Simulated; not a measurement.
# Cs2PHg6, a composed functional: a self-consistent calculation at fixed positions

Program: an electronic-structure code (development build), plane waves with its own PAW datasets. The cell is a known structure type with other elements put in, at an estimated volume. It was generated, and needn't be a real material.

## Input

Lengths are in Å, energies in eV and positions fractional. Keys for the starting density, mixing and convergence are left out.

```yaml
crystal:
  lattice:
    - [0.0, 5.141594, 5.141594]
    - [5.141594, 0.0, 5.141594]
    - [5.141594, 5.141594, 0.0]
  atoms:
    - { symbol: Cs, position: [0.25, 0.25, 0.25] }
    - { symbol: Cs, position: [0.75, 0.75, 0.75] }
    - { symbol: P, position: [0.0, 0.0, 0.0] }
    - { symbol: Hg, position: [0.7669, 0.2331, 0.2331] }
    - { symbol: Hg, position: [0.2331, 0.7669, 0.2331] }
    - { symbol: Hg, position: [0.2331, 0.7669, 0.7669] }
    - { symbol: Hg, position: [0.7669, 0.2331, 0.7669] }
    - { symbol: Hg, position: [0.2331, 0.2331, 0.7669] }
    - { symbol: Hg, position: [0.7669, 0.7669, 0.2331] }
kpoints:
  mp_grid: { grid: [3, 3, 3], shift: [0.0, 0.0, 0.0] }
magnetization:
  spin_polarized: false
scf:
  occupations: { method: cold, width: 0.0116 }
  lower_state_search: "off"
hamiltonian:
  pseudopotentials: { kind: paw }
  xc: { exchange: r2scan, correlation: pbe }
basis:
  ecutwfc: 500
```

## Result

- Free energy: -95082.6875 eV per cell, -10564.7431 eV per atom (its zero depends on the PAW datasets)
- Energy extrapolated to zero smearing: -95082.6874 eV per cell
- Valence electrons: 143
- k-points at the start of the run: 4
- Spin: not polarised

Electrons near each atom are the smooth valence density's integral over a sphere (radii in Å: Cs 1.40, P 1.39, Hg 1.40). The spheres may overlap, only waves up to 11 Å⁻¹ are summed, and the values aren't ionic charges.

| Atom | Electrons |
|---|---|
| Cs 1 | 6.71 |
| Cs 2 | 6.71 |
| P 3 | 5.31 |
| Hg 4 | 18.65 |
| Hg 5 | 18.65 |
| Hg 6 | 18.65 |
| Hg 7 | 18.65 |
| Hg 8 | 18.65 |
| Hg 9 | 18.65 |

Long-wave Fourier components of the smooth valence density, as its integral over the cell times exp(-iG·r), in electrons:

| h k l | d, Å | Re | Im |
|---|---|---|---|
| 0 0 1 | 5.937 | 14.8 | 0.00 |
| 0 1 0 | 5.937 | 14.8 | 0.00 |
| 1 0 0 | 5.937 | 14.8 | 0.00 |
| 1 1 1 | 5.937 | 14.8 | 0.00 |
| 0 1 1 | 5.142 | 26.4 | 0.00 |
| 1 0 1 | 5.142 | 26.4 | 0.00 |
| 1 1 0 | 5.142 | 26.4 | 0.00 |
| 0 1 -1 | 3.636 | -16.6 | 0.00 |
| 1 0 -1 | 3.636 | -16.6 | 0.00 |
| 1 1 2 | 3.636 | -16.6 | 0.00 |
| 1 -1 0 | 3.636 | -16.6 | 0.00 |
| 1 2 1 | 3.636 | -16.6 | 0.00 |
| 2 1 1 | 3.636 | -16.6 | 0.00 |
| 0 1 2 | 3.100 | -0.66 | 0.00 |

This state isn't known to be the ground state.
